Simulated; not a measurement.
# LuCl6, r2SCAN: a self-consistent calculation at fixed positions

Program: an electronic-structure code (development build), plane waves with its own PAW datasets. The system is an isolated atom, molecule or cluster in a periodic box.

## Input

Lengths are in Å, energies in eV and positions fractional. Keys for the starting density, mixing and convergence are left out.

```yaml
crystal:
  lattice:
    - [15.875356, 0.0, 0.0]
    - [0.0, 15.875356, 0.0]
    - [0.0, 0.0, 15.875356]
  atoms:
    - { symbol: Lu, position: [0.5, 0.5, 0.5] }
    - { symbol: Cl, position: [0.679920712, 0.5, 0.5] }
    - { symbol: Cl, position: [0.5, 0.679920712, 0.5] }
    - { symbol: Cl, position: [0.320079288, 0.5, 0.5] }
    - { symbol: Cl, position: [0.5, 0.320079288, 0.5] }
    - { symbol: Cl, position: [0.5, 0.5, 0.679920712] }
    - { symbol: Cl, position: [0.5, 0.5, 0.320079288] }
kpoints:
  mp_grid: { grid: [1, 1, 1], shift: [0.0, 0.0, 0.0] }
magnetization:
  spin_polarized: true
scf:
  occupations: { method: gaussian, width: 0.0165 }
hamiltonian:
  pseudopotentials: { kind: paw }
  xc: r2scan
basis:
  ecutwfc: 500
```

## Result

- Free energy: -21249.4952 eV per cell, -3035.6422 eV per atom (its zero depends on the PAW datasets)
- Energy extrapolated to zero smearing: -21249.4952 eV per cell
- Valence electrons: 67
- k-points at the start of the run: 1 (the crystal's symmetry wasn't imposed)
- Spin: collinear
- Total spin moment of the cell: about 3.0 μB

Electrons near each atom are the smooth valence density's integral over a sphere (radii in Å: Lu 1.40, Cl 1.28). The spheres may overlap, only waves up to 11 Å⁻¹ are summed, and the values aren't ionic charges. The spin moments are the program's own, from other spheres that don't overlap.

| Atom | Electrons | Spin moment, μB |
|---|---|---|
| Lu 1 | 22.46 | -0.03 |
| Cl 2 | 5.99 | 0.45 |
| Cl 3 | 5.99 | 0.45 |
| Cl 4 | 5.99 | 0.45 |
| Cl 5 | 5.99 | 0.45 |
| Cl 6 | 5.99 | 0.45 |
| Cl 7 | 5.99 | 0.45 |

Long-wave Fourier components of the smooth valence density, as its integral over the cell times exp(-iG·r), in electrons:

| h k l | d, Å | Re | Im |
|---|---|---|---|
| 0 0 1 | 15.875 | -57.6 | 0.00 |
| 0 1 0 | 15.875 | -57.6 | 0.00 |
| 1 0 0 | 15.875 | -57.6 | 0.00 |
| 0 1 1 | 11.226 | 48.5 | 0.00 |
| 0 1 -1 | 11.226 | 48.5 | 0.00 |
| 1 0 1 | 11.226 | 48.6 | 0.00 |
| 1 0 -1 | 11.226 | 48.5 | 0.00 |
| 1 1 0 | 11.226 | 48.6 | 0.00 |
| 1 -1 0 | 11.226 | 48.6 | 0.00 |
| 1 1 1 | 9.166 | -40.0 | 0.06 |
| 1 1 -1 | 9.166 | -40.0 | -0.06 |
| 1 -1 1 | 9.166 | -40.0 | -0.06 |
| 1 -1 -1 | 9.166 | -40.0 | 0.06 |
| 0 0 2 | 7.938 | 40.3 | 0.00 |

This state isn't known to be the ground state.
